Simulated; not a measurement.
# K2PtS2, PBE: a self-consistent calculation at fixed positions

Program: an electronic-structure code (development build), plane waves with its own PAW datasets. The cell is strained, with displaced atoms. It was generated, and needn't be a real material.

## Input

Lengths are in Å, energies in eV and positions fractional. Keys for the starting density, mixing and convergence are left out.

```yaml
crystal:
  lattice:
    - [-0.077269, -0.018889, 3.473952]
    - [4.548696, -3.707169, 1.654764]
    - [4.649173, 3.737884, -1.856439]
  atoms:
    - { symbol: K, position: [0.519055, 0.693073, 0.684656] }
    - { symbol: K, position: [0.498331, 0.309625, 0.307452] }
    - { symbol: Pt, position: [0.992451, 0.998298, 0.992801] }
    - { symbol: S, position: [0.718625, 0.793195, 0.208711] }
    - { symbol: S, position: [0.289139, 0.220598, 0.776129] }
kpoints:
  mp_grid: { grid: [6, 3, 3], shift: [0.0, 0.5, 0.5] }
magnetization:
  spin_polarized: false
scf:
  occupations: { method: fermi_dirac }
  lower_state_search: "off"
hamiltonian:
  pseudopotentials: { kind: paw }
  xc: pbe
basis:
  ecutwfc: 420
```

## Result

- Free energy: -17407.2621 eV per cell, -3481.4524 eV per atom (its zero depends on the PAW datasets)
- Energy extrapolated to zero smearing: -17407.2619 eV per cell
- Valence electrons: 48
- k-points at the start of the run: 28
- Spin: not polarised

Electrons near each atom are the smooth valence density's integral over a sphere (radii in Å: K 1.40, Pt 1.40, S 1.32). The spheres may overlap, only waves up to 11 Å⁻¹ are summed, and the values aren't ionic charges.

| Atom | Electrons |
|---|---|
| K 1 | 7.87 |
| K 2 | 7.86 |
| Pt 3 | 17.20 |
| S 4 | 5.49 |
| S 5 | 5.45 |

Long-wave Fourier components of the smooth valence density, as the integral over the cell of the density times exp(-iG·r), in electrons:

| h k l | d, Å | Re | Im |
|---|---|---|---|
| 0 0 1 | 5.793 | 12.1 | 0.67 |
| 0 1 0 | 5.759 | 12.5 | 0.11 |
| 0 1 1 | 4.596 | 13.0 | 0.68 |
| 0 1 -1 | 3.713 | 18.1 | -0.24 |
| 1 0 -1 | 3.296 | 10.3 | 0.10 |
| 1 1 0 | 3.201 | 8.69 | 0.89 |
| 1 1 -1 | 3.157 | -0.25 | 1.20 |
| 1 0 0 | 3.132 | -0.31 | 1.13 |
| 0 0 2 | 2.897 | -1.03 | 0.17 |
| 0 2 0 | 2.880 | -1.16 | 0.73 |
| 0 1 2 | 2.838 | 19.6 | 1.42 |
| 0 2 1 | 2.826 | 19.7 | 0.69 |
| 1 0 -2 | 2.656 | 14.8 | -0.95 |
| 1 -1 -1 | 2.634 | 14.7 | -0.49 |

This state isn't known to be the ground state.
